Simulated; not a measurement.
# Ag2F8Pt2, a composed functional: a self-consistent calculation at fixed positions

Program: an electronic-structure code (development build), plane waves with its own PAW datasets. The cell is a known structure type with other elements put in, then strained and with its atoms displaced. It was generated, and needn't be a real material.

## Input

Lengths are in Å, energies in eV and positions fractional. Keys for the starting density, mixing and convergence are left out.

```yaml
crystal:
  lattice:
    - [0.094422, 5.723307, -0.005754]
    - [5.678232, 0.094422, -0.005443]
    - [2.891411, 2.914238, -5.265123]
  atoms:
    - { symbol: Ag, position: [0.258782, 0.252208, 0.476736] }
    - { symbol: Ag, position: [0.747101, 0.760612, 0.495227] }
    - { symbol: F, position: [0.524043, 0.038159, 0.228973] }
    - { symbol: F, position: [0.044746, 0.22232, 0.237019] }
    - { symbol: F, position: [0.207561, 0.730374, 0.246115] }
    - { symbol: F, position: [0.696163, 0.53727, 0.255624] }
    - { symbol: F, position: [0.942138, 0.780721, 0.781142] }
    - { symbol: F, position: [0.433005, 0.943507, 0.794835] }
    - { symbol: F, position: [0.277308, 0.460838, 0.772223] }
    - { symbol: F, position: [0.788376, 0.296396, 0.75131] }
    - { symbol: Pt, position: [0.473074, 0.00051, 0.002212] }
    - { symbol: Pt, position: [0.994873, 0.489917, 0.003826] }
kpoints:
  mp_grid: { grid: [4, 4, 4], shift: [0.5, 0.5, 0.0] }
magnetization:
  spin_polarized: false
scf:
  occupations: { method: fermi_dirac, width: 0.0124 }
  lower_state_search: "off"
hamiltonian:
  pseudopotentials: { kind: paw }
  xc: { exchange: { rpw86: 0.77, b88: 0.23 }, correlation: pbe }
basis:
  ecutwfc: 420
```

## Result

- Free energy: -46944.6593 eV per cell, -3912.0549 eV per atom (its zero depends on the PAW datasets)
- Energy extrapolated to zero smearing: -46944.6523 eV per cell
- Valence electrons: 130
- k-points at the start of the run: 32
- Spin: not polarised

Electrons near each atom are the smooth valence density's integral over a sphere (radii in Å: Ag 1.40, F 0.96, Pt 1.40). The spheres may overlap, only waves up to 11 Å⁻¹ are summed, and the values aren't ionic charges.

| Atom | Electrons |
|---|---|
| Ag 1 | 17.74 |
| Ag 2 | 17.74 |
| F 3 | 6.84 |
| F 4 | 6.84 |
| F 5 | 6.85 |
| F 6 | 6.73 |
| F 7 | 6.79 |
| F 8 | 6.96 |
| F 9 | 6.85 |
| F 10 | 6.69 |
| Pt 11 | 18.75 |
| Pt 12 | 18.43 |

Long-wave Fourier components of the smooth valence density, as its integral over the cell times exp(-iG·r), in electrons:

| h k l | d, Å | Re | Im |
|---|---|---|---|
| 0 0 1 | 5.260 | 2.50 | -3.77 |
| 1 0 1 | 5.030 | -1.97 | -2.32 |
| 1 0 0 | 5.022 | -0.97 | -3.24 |
| 0 1 1 | 4.999 | -1.11 | -1.27 |
| 0 1 0 | 4.991 | 0.29 | -0.20 |
| 1 1 1 | 4.098 | -10.7 | -1.55 |
| 1 -1 0 | 3.964 | -8.82 | -2.58 |
| 1 1 2 | 3.237 | -50.6 | -3.92 |
| 1 1 0 | 3.228 | -49.6 | -3.97 |
| 1 -1 1 | 3.166 | -50.5 | -4.06 |
| 1 -1 -1 | 3.166 | -48.9 | 0.16 |
| 1 0 2 | 2.992 | 2.78 | -1.20 |
| 1 0 -1 | 2.987 | 2.45 | -3.98 |
| 0 1 2 | 2.986 | 1.23 | -0.41 |

This state isn't known to be the ground state.
